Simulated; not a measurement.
# Sr2Ni2Au4, a composed functional: a self-consistent calculation at fixed positions

Program: an electronic-structure code (development build), plane waves with its own PAW datasets. The cell is a known structure type with other elements put in, then strained and with its atoms displaced. It was generated, and needn't be a real material.

## Input

Lengths are in Å, energies in eV and positions fractional. Keys for the starting density, mixing and convergence are left out.

```yaml
crystal:
  lattice:
    - [4.042949, 0.002239, 0.002645]
    - [2.01636, -9.246913, 0.00306]
    - [-0.002892, 0.000832, -4.410806]
  atoms:
    - { symbol: Sr, position: [0.310973, 0.328542, 0.756732] }
    - { symbol: Sr, position: [0.653119, 0.668108, 0.241335] }
    - { symbol: Ni, position: [0.046309, 0.87477, 0.768091] }
    - { symbol: Ni, position: [0.898053, 0.121551, 0.201344] }
    - { symbol: Au, position: [0.929357, 0.118193, 0.709863] }
    - { symbol: Au, position: [0.077173, 0.879898, 0.250267] }
    - { symbol: Au, position: [0.158313, 0.646373, 0.744032] }
    - { symbol: Au, position: [0.880653, 0.362943, 0.289947] }
kpoints:
  mp_grid: { grid: [3, 1, 3], shift: [0, 0, 0] }
magnetization:
  spin_polarized: false
scf:
  occupations: { method: fermi_dirac }
hamiltonian:
  pseudopotentials: { kind: paw }
  xc:
    exchange: pbe
    correlation: pbe
    exx: { coeff: 0.447, omega: 0.214 }
basis:
  ecutwfc: 420
```

## Result

The hybrid ran on the mesh above. Its free energy and density were then corrected to a 5×2×4 mesh, by adding the change that a PBE run showed between the two meshes.

- Free energy: -71383.2578 eV per cell, -8922.9072 eV per atom (its zero depends on the PAW datasets)
- Valence electrons: 132
- k-points at the start of the run: 5
- Spin: not polarised

Electrons near each atom are the smooth valence density's integral over a sphere (radii in Å: Sr 1.40, Ni 1.38, Au 1.40). The spheres may overlap, only waves up to 11 Å⁻¹ are summed, and the values aren't ionic charges.

| Atom | Electrons |
|---|---|
| Sr 1 | 8.24 |
| Sr 2 | 8.21 |
| Ni 3 | 18.90 |
| Ni 4 | 18.57 |
| Au 5 | 18.40 |
| Au 6 | 18.42 |
| Au 7 | 18.24 |
| Au 8 | 18.12 |

Long-wave Fourier components of the smooth valence density, as its integral over the cell times exp(-iG·r), in electrons:

| h k l | d, Å | Re | Im |
|---|---|---|---|
| 0 1 0 | 9.248 | 20.0 | 1.02 |
| 0 2 0 | 4.624 | -10.8 | 0.25 |
| 0 0 1 | 4.411 | -0.91 | 0.61 |
| 0 1 -1 | 3.982 | 17.2 | 2.31 |
| 0 1 1 | 3.981 | -8.59 | 3.25 |
| 1 0 0 | 3.951 | 64.9 | 1.30 |
| 1 1 0 | 3.949 | 54.7 | 3.35 |
| 1 -1 0 | 3.383 | 2.79 | 4.78 |
| 1 2 0 | 3.379 | 14.2 | 8.05 |
| 0 2 -1 | 3.192 | -11.9 | -0.24 |
| 0 2 1 | 3.191 | 12.5 | -4.28 |
| 0 3 0 | 3.083 | -3.37 | -2.51 |
| 1 0 -1 | 2.945 | -27.0 | -2.20 |
| 1 1 -1 | 2.944 | 33.4 | 2.34 |

This state isn't known to be the ground state.
